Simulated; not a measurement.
# As4V2, HSE06: a self-consistent calculation at fixed positions

Program: an electronic-structure code (development build), plane waves with its own PAW datasets. The cell is a known structure type with other elements put in, at an estimated volume. It was generated, and needn't be a real material.

## Input

Lengths are in Å, energies in eV and positions fractional. Keys for the starting density, mixing and convergence are left out.

```yaml
crystal:
  lattice:
    - [-3.0874505, 3.0874505, 2.69711534]
    - [3.0874505, -3.0874505, 2.69711534]
    - [3.0874505, 3.0874505, -2.69711534]
  atoms:
    - { symbol: As, position: [0.65156, 0.15156, 0.80312] }
    - { symbol: As, position: [0.15156, 0.34844, 0.5] }
    - { symbol: As, position: [0.34844, 0.84844, 0.19688] }
    - { symbol: As, position: [0.84844, 0.65156, 0.5] }
    - { symbol: V, position: [0.25, 0.25, 0.0] }
    - { symbol: V, position: [0.75, 0.75, 0.0] }
kpoints:
  mp_grid: { grid: [3, 3, 3], shift: [0, 0, 0] }
magnetization:
  spin_polarized: false
scf:
  occupations: { method: fermi_dirac }
hamiltonian:
  pseudopotentials: { kind: paw }
  xc: hse06
basis:
  ecutwfc: 420
```

## Result

The hybrid ran on the mesh above. Its free energy and density were then corrected to a 5×5×4 mesh, by adding the change that a PBE run showed between the two meshes.

- Free energy: -25252.1921 eV per cell, -4208.6987 eV per atom (its zero depends on the PAW datasets)
- Valence electrons: 86
- k-points at the start of the run: 6
- Spin: not polarised

Electrons near each atom are the smooth valence density's integral over a sphere (radii in Å: As 1.40, V 1.40). The spheres may overlap, only waves up to 11 Å⁻¹ are summed, and the values aren't ionic charges.

| Atom | Electrons |
|---|---|
| As 1 | 13.99 |
| As 2 | 13.99 |
| As 3 | 13.99 |
| As 4 | 13.99 |
| V 5 | 12.19 |
| V 6 | 12.19 |

Long-wave Fourier components of the smooth valence density, as its integral over the cell times exp(-iG·r), in electrons:

| h k l | d, Å | Re | Im |
|---|---|---|---|
| 1 -1 0 | 4.366 | 4.24 | 0.00 |
| 0 0 1 | 4.366 | 4.23 | 0.00 |
| 1 -1 -1 | 3.087 | 3.57 | 0.00 |
| 1 -1 1 | 3.087 | 3.57 | 0.00 |
| 1 1 -1 | 2.697 | 21.8 | 0.00 |
| 0 1 1 | 2.458 | 26.6 | 0.00 |
| 1 -2 0 | 2.458 | -26.6 | 0.00 |
| 2 -1 -1 | 2.458 | -26.6 | 0.00 |
| 1 0 1 | 2.458 | -26.6 | 0.00 |
| 1 0 -2 | 2.458 | 26.6 | 0.00 |
| 1 -2 1 | 2.458 | 26.6 | 0.00 |
| 2 -1 0 | 2.458 | 26.6 | 0.00 |
| 0 1 -2 | 2.458 | -26.6 | 0.00 |
| 0 2 -1 | 2.295 | -24.0 | 0.00 |

This state isn't known to be the ground state.
